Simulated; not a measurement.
# CaF6Pd, HSE06: a self-consistent calculation at fixed positions

Program: an electronic-structure code (development build), plane waves with its own PAW datasets. The cell is strained, with displaced atoms. It was generated, and needn't be a real material.

## Input

Lengths are in Å, energies in eV and positions fractional. Keys for the starting density, mixing and convergence are left out.

```yaml
crystal:
  lattice:
    - [2.562957, 4.455849, 0.079687]
    - [-2.565811, 4.457496, 0.025016]
    - [-2.51363, 1.543023, 4.901021]
  atoms:
    - { symbol: Ca, position: [0.517485, 0.989407, 0.50192] }
    - { symbol: F, position: [0.274434, 0.823306, 0.814879] }
    - { symbol: F, position: [0.899421, 0.473334, 0.773089] }
    - { symbol: F, position: [0.637159, 0.119203, 0.770165] }
    - { symbol: F, position: [0.757597, 0.127531, 0.23275] }
    - { symbol: F, position: [0.072206, 0.573377, 0.192478] }
    - { symbol: F, position: [0.354097, 0.874607, 0.207952] }
    - { symbol: Pd, position: [0.03275, 0.988568, 0.996811] }
kpoints:
  mp_grid: { grid: [3, 3, 2], shift: [0, 0, 0] }
magnetization:
  spin_polarized: false
scf:
  occupations: { method: fermi_dirac }
hamiltonian:
  pseudopotentials: { kind: paw }
  xc: hse06
basis:
  ecutwfc: 420
```

## Result

The hybrid ran on the mesh above. Its free energy and density were then corrected to a 4×5×4 mesh, by adding the change that a PBE run showed between the two meshes.

- Free energy: -13642.1556 eV per cell, -1705.2695 eV per atom (its zero depends on the PAW datasets)
- Valence electrons: 70
- k-points at the start of the run: 10
- Spin: not polarised

Electrons near each atom are the smooth valence density's integral over a sphere (radii in Å: Ca 1.40, F 0.96, Pd 1.40). The spheres may overlap, only waves up to 11 Å⁻¹ are summed, and the values aren't ionic charges.

| Atom | Electrons |
|---|---|
| Ca 1 | 8.72 |
| F 2 | 6.85 |
| F 3 | 6.77 |
| F 4 | 6.73 |
| F 5 | 6.76 |
| F 6 | 6.79 |
| F 7 | 6.85 |
| Pd 8 | 18.79 |

Long-wave Fourier components of the smooth valence density, as its integral over the cell times exp(-iG·r), in electrons:

| h k l | d, Å | Re | Im |
|---|---|---|---|
| 0 0 1 | 4.909 | 16.1 | 0.46 |
| 1 0 0 | 4.289 | 8.62 | -1.08 |
| 0 1 1 | 4.249 | 9.64 | 1.68 |
| 1 1 0 | 4.238 | 9.30 | -0.36 |
| 1 1 1 | 3.852 | 24.6 | -3.87 |
| 0 1 0 | 3.818 | 23.8 | 4.24 |
| 1 0 -1 | 3.755 | 23.7 | -4.59 |
| 1 0 1 | 2.877 | 13.5 | -6.71 |
| 0 1 2 | 2.827 | 12.7 | 2.93 |
| 1 1 -1 | 2.806 | 12.8 | -1.29 |
| 1 2 1 | 2.571 | 1.75 | -0.27 |
| 2 1 0 | 2.569 | -2.30 | -4.42 |
| 1 -1 -1 | 2.564 | 1.76 | -3.44 |
| 1 1 2 | 2.484 | 5.79 | 0.92 |

This state isn't known to be the ground state.
